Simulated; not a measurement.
# Ni2Ti2O6, a composed functional: a self-consistent calculation at fixed positions

Program: an electronic-structure code (development build), plane waves with its own PAW datasets. The cell matches entry 1010026 of the Crystallography Open Database, at 1.019 times its volume per atom.

## Input

Lengths are in Å, energies in eV and positions fractional. Keys for the starting density, mixing and convergence are left out.

```yaml
crystal:
  lattice:
    - [5.48444762, 0.0, 0.0]
    - [3.13554424, 4.4997226, 0.0]
    - [3.13554424, 1.63679062, 4.19146645]
  atoms:
    - { symbol: Ni, position: [0.353, 0.353, 0.353] }
    - { symbol: Ni, position: [0.647, 0.647, 0.647] }
    - { symbol: Ti, position: [0.142, 0.142, 0.142] }
    - { symbol: Ti, position: [0.858, 0.858, 0.858] }
    - { symbol: O, position: [0.555, 0.945, 0.25] }
    - { symbol: O, position: [0.25, 0.555, 0.945] }
    - { symbol: O, position: [0.945, 0.25, 0.555] }
    - { symbol: O, position: [0.445, 0.055, 0.75] }
    - { symbol: O, position: [0.75, 0.445, 0.055] }
    - { symbol: O, position: [0.055, 0.75, 0.445] }
kpoints:
  mp_grid: { grid: [4, 4, 4], shift: [0.0, 0.0, 0.0] }
magnetization:
  spin_polarized: false
scf:
  occupations: { method: fermi_dirac, width: 0.0256 }
  lower_state_search: "off"
hamiltonian:
  pseudopotentials: { kind: paw }
  xc: { exchange: { rpbe: 0.74, slater: 0.26 }, correlation: pbe }
basis:
  ecutwfc: 420
```

## Result

- Free energy: -19989.8583 eV per cell, -1998.9858 eV per atom (its zero depends on the PAW datasets)
- Energy extrapolated to zero smearing: -19989.8466 eV per cell
- Valence electrons: 96
- k-points at the start of the run: 14
- Spin: not polarised

Electrons near each atom are the smooth valence density's integral over a sphere (radii in Å: Ni 1.38, Ti 1.40, O 0.95). The spheres may overlap, only waves up to 11 Å⁻¹ are summed, and the values aren't ionic charges.

| Atom | Electrons |
|---|---|
| Ni 1 | 17.89 |
| Ni 2 | 17.89 |
| Ti 3 | 11.56 |
| Ti 4 | 11.56 |
| O 5 | 5.67 |
| O 6 | 5.67 |
| O 7 | 5.67 |
| O 8 | 5.67 |
| O 9 | 5.67 |
| O 10 | 5.67 |

Long-wave Fourier components of the smooth valence density, as its integral over the cell times exp(-iG·r), in electrons:

| h k l | d, Å | Re | Im |
|---|---|---|---|
| 1 1 1 | 4.636 | 12.6 | 0.00 |
| 0 0 1 | 4.191 | -7.29 | 0.00 |
| 0 1 0 | 4.191 | -7.29 | 0.00 |
| 1 0 0 | 4.191 | -7.29 | 0.00 |
| 1 1 0 | 3.716 | -14.7 | 0.00 |
| 0 1 1 | 3.716 | -14.7 | 0.00 |
| 1 0 1 | 3.716 | -14.7 | 0.00 |
| 1 1 2 | 2.727 | -31.3 | 0.00 |
| 1 2 1 | 2.727 | -31.3 | 0.00 |
| 2 1 1 | 2.727 | -31.3 | 0.00 |
| 0 1 -1 | 2.538 | 25.8 | 0.00 |
| 1 -1 0 | 2.538 | 25.8 | 0.00 |
| 1 0 -1 | 2.538 | 25.8 | 0.00 |
| 2 2 1 | 2.350 | -0.69 | 0.00 |

This state isn't known to be the ground state.
